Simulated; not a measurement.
# Te2Rh2, r2SCAN: a self-consistent calculation at fixed positions

Program: an electronic-structure code (development build), plane waves with its own PAW datasets. The cell is a known structure type with other elements put in, at an estimated volume. It was generated, and needn't be a real material.

## Input

Lengths are in Å, energies in eV and positions fractional. Keys for the starting density, mixing and convergence are left out.

```yaml
crystal:
  lattice:
    - [0.0, 3.954235, 0.0]
    - [3.42577306, -1.9771175, 0.0]
    - [-1.13928248, 1.9771175, -6.6479761]
  atoms:
    - { symbol: Te, position: [0.598, 0.902, 0.706] }
    - { symbol: Te, position: [0.402, 0.098, 0.294] }
    - { symbol: Rh, position: [0.87, 0.629, 0.889] }
    - { symbol: Rh, position: [0.13, 0.371, 0.111] }
kpoints:
  mp_grid: { grid: [5, 5, 3], shift: [0.5, 0.5, 0.5] }
magnetization:
  spin_polarized: false
scf:
  occupations: { method: fermi_dirac, width: 0.0907 }
  lower_state_search: "off"
hamiltonian:
  pseudopotentials: { kind: paw }
  xc: r2scan
basis:
  ecutwfc: 500
```

## Result

- Free energy: -26820.8322 eV per cell, -6705.2081 eV per atom (its zero depends on the PAW datasets)
- Energy extrapolated to zero smearing: -26820.7901 eV per cell
- Valence electrons: 66
- k-points at the start of the run: 38
- Spin: not polarised

Electrons near each atom are the smooth valence density's integral over a sphere (radii in Å: Te 1.40, Rh 1.40). The spheres may overlap, only waves up to 11 Å⁻¹ are summed, and the values aren't ionic charges.

| Atom | Electrons |
|---|---|
| Te 1 | 14.12 |
| Te 2 | 14.12 |
| Rh 3 | 16.37 |
| Rh 4 | 16.37 |

Long-wave Fourier components of the smooth valence density, as the integral over the cell of the density times exp(-iG·r), in electrons:

| h k l | d, Å | Re | Im |
|---|---|---|---|
| 0 0 1 | 6.648 | 15.9 | 0.00 |
| 0 1 0 | 3.377 | 0.53 | 0.00 |
| 1 0 0 | 3.375 | -0.64 | 0.00 |
| 1 -1 1 | 3.375 | -0.64 | 0.00 |
| 0 0 2 | 3.324 | -13.4 | 0.00 |
| 0 1 -1 | 3.240 | 5.26 | 0.00 |
| 1 -1 0 | 3.239 | -5.40 | 0.00 |
| 1 0 1 | 3.239 | -5.40 | 0.00 |
| 0 1 1 | 2.824 | -33.9 | 0.00 |
| 1 0 -1 | 2.823 | 33.9 | 0.00 |
| 1 -1 2 | 2.823 | 33.9 | 0.00 |
| 1 0 2 | 2.599 | 4.97 | 0.00 |
| 1 -1 -1 | 2.599 | 4.97 | 0.00 |
| 0 1 -2 | 2.598 | -5.06 | 0.00 |

This state isn't known to be the ground state.
